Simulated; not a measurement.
# Re2Al4Be4, LDA: a self-consistent calculation at fixed positions

Program: an electronic-structure code (development build), plane waves with its own PAW datasets. The cell is a slab in vacuum. It was generated, and needn't be a real material.

## Input

Lengths are in Å, energies in eV and positions fractional. Keys for the starting density, mixing and convergence are left out.

```yaml
crystal:
  lattice:
    - [3.112534, 0.0, 0.0]
    - [1.626627, 6.021421, 0.0]
    - [0.0, 0.0, 14.473119]
  atoms:
    - { symbol: Re, position: [0.23458, 0.109845, 0.082972] }
    - { symbol: Re, position: [0.541716, 0.328687, 0.244331] }
    - { symbol: Al, position: [0.562059, 0.366238, 0.099044] }
    - { symbol: Al, position: [0.895979, 0.62124, 0.265186] }
    - { symbol: Al, position: [0.779291, 0.813185, 0.08689] }
    - { symbol: Al, position: [0.171453, 0.019012, 0.243233] }
    - { symbol: Be, position: [0.447147, 0.664704, 0.02613] }
    - { symbol: Be, position: [0.818833, 0.869227, 0.206244] }
    - { symbol: Be, position: [0.957147, 0.539224, 0.141614] }
    - { symbol: Be, position: [0.255974, 0.748233, 0.305491] }
kpoints:
  mp_grid: { grid: [6, 3, 1], shift: [0.0, 0.0, 0.0] }
magnetization:
  spin_polarized: false
scf:
  occupations: { method: gaussian, width: 0.0152 }
  lower_state_search: "off"
hamiltonian:
  pseudopotentials: { kind: paw }
  xc: lda
basis:
  ecutwfc: 420
```

## Result

- Free energy: -23594.6686 eV per cell, -2359.4669 eV per atom (its zero depends on the PAW datasets)
- Energy extrapolated to zero smearing: -23594.6681 eV per cell
- Valence electrons: 50
- k-points at the start of the run: 10
- Spin: not polarised

Electrons near each atom are the smooth valence density's integral over a sphere (radii in Å: Re 1.40, Al 1.40, Be 1.31). The spheres may overlap, only waves up to 11 Å⁻¹ are summed, and the values aren't ionic charges.

| Atom | Electrons |
|---|---|
| Re 1 | 14.24 |
| Re 2 | 14.22 |
| Al 3 | 4.24 |
| Al 4 | 3.86 |
| Al 5 | 3.76 |
| Al 6 | 3.53 |
| Be 7 | 2.24 |
| Be 8 | 3.54 |
| Be 9 | 3.32 |
| Be 10 | 2.82 |

Long-wave Fourier components of the smooth valence density, as its integral over the cell times exp(-iG·r), in electrons:

| h k l | d, Å | Re | Im |
|---|---|---|---|
| 0 0 1 | 14.473 | 20.7 | -36.0 |
| 0 0 2 | 7.237 | -11.0 | -18.6 |
| 0 1 0 | 6.021 | 2.57 | -13.6 |
| 0 1 1 | 5.559 | -4.12 | -4.48 |
| 0 1 -1 | 5.559 | 17.5 | -7.12 |
| 0 0 3 | 4.824 | -1.70 | 0.30 |
| 0 1 2 | 4.629 | 1.83 | -1.31 |
| 0 1 -2 | 4.629 | 15.0 | 11.0 |
| 0 1 3 | 3.765 | 1.81 | -8.68 |
| 0 1 -3 | 3.765 | -1.05 | 12.8 |
| 0 0 4 | 3.618 | 5.87 | -9.00 |
| 0 1 4 | 3.101 | -8.84 | -9.04 |
| 0 1 -4 | 3.101 | -3.59 | 2.06 |
| 1 1 0 | 3.022 | 0.73 | -0.37 |

This state isn't known to be the ground state.
